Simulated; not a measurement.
# Pb2Pt2, r2SCAN: a self-consistent calculation at fixed positions

Program: an electronic-structure code (development build), plane waves with its own PAW datasets. The cell is a slab in vacuum. It was generated, and needn't be a real material.

## Input

Lengths are in Å, energies in eV and positions fractional. Keys for the starting density, mixing and convergence are left out.

```yaml
crystal:
  lattice:
    - [5.416596, 0.0, 0.0]
    - [0.045153, -4.214785, 0.0]
    - [0.0, 0.0, 14.419299]
  atoms:
    - { symbol: Pb, position: [0.957206, 0.789331, 0.115765] }
    - { symbol: Pb, position: [0.44678, 0.706196, 0.114993] }
    - { symbol: Pt, position: [0.222264, 0.107783, 0.211497] }
    - { symbol: Pt, position: [0.739703, 0.196637, 0.042176] }
kpoints:
  mp_grid: { grid: [4, 4, 1], shift: [0.0, 0.5, 0.0] }
magnetization:
  spin_polarized: false
scf:
  occupations: { method: cold, width: 0.026 }
  lower_state_search: "off"
hamiltonian:
  pseudopotentials: { kind: paw }
  xc: r2scan
basis:
  ecutwfc: 500
```

## Result

- Free energy: -48909.5576 eV per cell, -12227.3894 eV per atom (its zero depends on the PAW datasets)
- Energy extrapolated to zero smearing: -48909.5578 eV per cell
- Valence electrons: 64
- k-points at the start of the run: 8
- Spin: not polarised

Electrons near each atom are the smooth valence density's integral over a sphere (radii in Å: Pb 1.40, Pt 1.40). The spheres may overlap, only waves up to 11 Å⁻¹ are summed, and the values aren't ionic charges.

| Atom | Electrons |
|---|---|
| Pb 1 | 12.54 |
| Pb 2 | 12.26 |
| Pt 3 | 17.09 |
| Pt 4 | 17.11 |

Long-wave Fourier components of the smooth valence density, as its integral over the cell times exp(-iG·r), in electrons:

| h k l | d, Å | Re | Im |
|---|---|---|---|
| 0 0 1 | 14.419 | 41.4 | -39.6 |
| 0 0 2 | 7.210 | 2.61 | -40.3 |
| 1 0 0 | 5.416 | 1.91 | -0.49 |
| 1 0 1 | 5.070 | -11.0 | 7.91 |
| 1 0 -1 | 5.070 | 10.7 | 12.8 |
| 0 0 3 | 4.806 | -11.6 | -17.1 |
| 1 0 2 | 4.330 | -2.97 | 23.3 |
| 1 0 -2 | 4.330 | -3.00 | 25.1 |
| 0 1 0 | 4.215 | 15.3 | -2.70 |
| 0 1 1 | 4.045 | 7.44 | -11.9 |
| 0 1 -1 | 4.045 | 5.99 | 10.8 |
| 0 1 2 | 3.639 | 1.87 | -7.86 |
| 0 1 -2 | 3.639 | -12.3 | 5.21 |
| 0 0 4 | 3.605 | -4.07 | -4.85 |

This state isn't known to be the ground state.
